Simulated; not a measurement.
# V4Cl4O4, a composed functional: a self-consistent calculation at fixed positions

Program: an electronic-structure code (development build), plane waves with its own PAW datasets. The cell is a slab in vacuum. It was generated, and needn't be a real material.

## Input

Lengths are in Å, energies in eV and positions fractional. Keys for the starting density, mixing and convergence are left out.

```yaml
crystal:
  lattice:
    - [3.202648, 0.0, 0.0]
    - [-0.02582, -3.743124, 0.0]
    - [0.0, 0.0, 29.49959588]
  atoms:
    - { symbol: V, position: [0.543917, 0.990448, 0.40077584] }
    - { symbol: V, position: [0.688447, 0.990968, 0.65843028] }
    - { symbol: V, position: [0.027278, 0.498128, 0.34169332] }
    - { symbol: V, position: [0.185608, 0.47743, 0.59424227] }
    - { symbol: Cl, position: [0.082765, 0.978008, 0.45612175] }
    - { symbol: Cl, position: [0.249577, 0.989379, 0.71186046] }
    - { symbol: Cl, position: [0.518708, 0.505617, 0.28813954] }
    - { symbol: Cl, position: [0.643486, 0.495373, 0.5458363] }
    - { symbol: O, position: [0.070449, 0.005726, 0.36106045] }
    - { symbol: O, position: [0.152796, 0.965733, 0.61474461] }
    - { symbol: O, position: [0.566544, 0.498486, 0.37869894] }
    - { symbol: O, position: [0.65758, 0.454758, 0.63950166] }
kpoints:
  mp_grid: { grid: [6, 5, 1], shift: [0.5, 0.0, 0.0] }
magnetization:
  spin_polarized: false
scf:
  occupations: { method: fermi_dirac }
  lower_state_search: "off"
hamiltonian:
  pseudopotentials: { kind: paw }
  xc: { exchange: r2scan, correlation: pbe }
efield:
  axis: 3
  dipole_correction: true
basis:
  ecutwfc: 500
```

## Result

- Free energy: -18286.6909 eV per cell, -1523.8909 eV per atom (its zero depends on the PAW datasets)
- Energy extrapolated to zero smearing: -18286.3990 eV per cell
- Valence electrons: 104
- k-points at the start of the run: 15
- Spin: not polarised

Electrons near each atom are the smooth valence density's integral over a sphere (radii in Å: V 1.40, Cl 1.28, O 0.95). The spheres may overlap, only waves up to 11 Å⁻¹ are summed, and the values aren't ionic charges.

| Atom | Electrons |
|---|---|
| V 1 | 12.93 |
| V 2 | 13.02 |
| V 3 | 13.19 |
| V 4 | 13.06 |
| Cl 5 | 6.38 |
| Cl 6 | 6.42 |
| Cl 7 | 6.40 |
| Cl 8 | 6.51 |
| O 9 | 5.87 |
| O 10 | 5.83 |
| O 11 | 5.90 |
| O 12 | 5.84 |

Long-wave Fourier components of the smooth valence density, as its integral over the cell times exp(-iG·r), in electrons:

| h k l | d, Å | Re | Im |
|---|---|---|---|
| 0 0 1 | 29.500 | -68.4 | -0.41 |
| 0 0 2 | 14.750 | -3.16 | 0.19 |
| 0 0 3 | 9.833 | 47.6 | 0.81 |
| 0 0 4 | 7.375 | -43.1 | -2.07 |
| 0 0 5 | 5.900 | 16.8 | 2.73 |
| 0 0 6 | 4.917 | 1.69 | -2.11 |
| 0 0 7 | 4.214 | -8.04 | 0.24 |
| 0 1 0 | 3.743 | 0.08 | 0.03 |
| 0 1 1 | 3.713 | 0.78 | 10.5 |
| 0 1 -1 | 3.713 | -0.86 | -10.3 |
| 0 0 8 | 3.687 | 8.79 | 2.11 |
| 0 1 2 | 3.628 | -1.71 | 0.76 |
| 0 1 -2 | 3.628 | 1.49 | -0.84 |
| 0 1 3 | 3.498 | 2.33 | -24.9 |

This state isn't known to be the ground state.
